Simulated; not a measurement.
# Pd4Sb8S, r2SCAN: a self-consistent calculation at fixed positions

Program: an electronic-structure code (development build), plane waves with its own PAW datasets. The cell is a crystal's, with a point defect. It was generated, and needn't be a real material.

## Input

Lengths are in Å, energies in eV and positions fractional. Keys for the starting density, mixing and convergence are left out.

```yaml
crystal:
  lattice:
    - [6.630238, 0.055762, 0.061549]
    - [0.055762, 7.088014, -0.041872]
    - [0.061549, -0.041872, 6.771416]
  atoms:
    - { symbol: Pd, position: [0.998552, 0.001357, 0.994885] }
    - { symbol: Pd, position: [0.507858, 0.989997, 0.483973] }
    - { symbol: Pd, position: [0.488451, 0.506886, 0.004795] }
    - { symbol: Pd, position: [0.995811, 0.502496, 0.51316] }
    - { symbol: Sb, position: [0.365645, 0.366088, 0.376096] }
    - { symbol: Sb, position: [0.094441, 0.62565, 0.86974] }
    - { symbol: Sb, position: [0.867638, 0.128355, 0.623214] }
    - { symbol: Sb, position: [0.628547, 0.867953, 0.128093] }
    - { symbol: Sb, position: [0.634962, 0.623443, 0.629874] }
    - { symbol: Sb, position: [0.868255, 0.351265, 0.121628] }
    - { symbol: Sb, position: [0.127371, 0.866362, 0.368933] }
    - { symbol: Sb, position: [0.374394, 0.123177, 0.858764] }
    - { symbol: S, position: [0.617005, 0.183834, 0.249474] }
kpoints:
  mp_grid: { grid: [3, 3, 3], shift: [0.5, 0.0, 0.5] }
magnetization:
  spin_polarized: false
scf:
  occupations: { method: fermi_dirac }
  lower_state_search: "off"
hamiltonian:
  pseudopotentials: { kind: paw }
  xc: r2scan
total_charge: 1
basis:
  ecutwfc: 500
```

## Result

- Free energy: -80852.3639 eV per cell, -6219.4126 eV per atom (its zero depends on the PAW datasets)
- Energy extrapolated to zero smearing: -80852.2585 eV per cell
- Valence electrons: 197
- k-points at the start of the run: 14
- Spin: not polarised

Electrons near each atom are the smooth valence density's integral over a sphere (radii in Å: Pd 1.40, Sb 1.40, S 1.32). The spheres may overlap, only waves up to 11 Å⁻¹ are summed, and the values aren't ionic charges.

| Atom | Electrons |
|---|---|
| Pd 1 | 17.24 |
| Pd 2 | 17.49 |
| Pd 3 | 17.17 |
| Pd 4 | 17.27 |
| Sb 5 | 13.16 |
| Sb 6 | 12.94 |
| Sb 7 | 12.93 |
| Sb 8 | 13.09 |
| Sb 9 | 12.93 |
| Sb 10 | 13.19 |
| Sb 11 | 12.92 |
| Sb 12 | 12.90 |
| S 13 | 6.00 |

Long-wave Fourier components of the smooth valence density, as its integral over the cell times exp(-iG·r), in electrons:

| h k l | d, Å | Re | Im |
|---|---|---|---|
| 0 1 0 | 7.087 | 2.96 | -3.81 |
| 0 0 1 | 6.770 | -0.63 | -4.13 |
| 1 0 0 | 6.629 | -1.55 | 6.34 |
| 0 1 -1 | 4.926 | 4.03 | 4.40 |
| 1 1 0 | 4.881 | -0.51 | 4.39 |
| 0 1 1 | 4.865 | -3.25 | -4.91 |
| 1 -1 0 | 4.802 | -4.51 | -0.58 |
| 1 0 1 | 4.781 | 2.53 | 7.19 |
| 1 0 -1 | 4.693 | -0.20 | -7.12 |
| 1 1 1 | 3.969 | 31.4 | -4.87 |
| 1 -1 1 | 3.958 | 29.1 | 4.12 |
| 1 1 -1 | 3.950 | 23.8 | 3.64 |
| 1 -1 -1 | 3.877 | 24.3 | -1.88 |
| 0 2 0 | 3.543 | 43.9 | -3.06 |

This state isn't known to be the ground state.
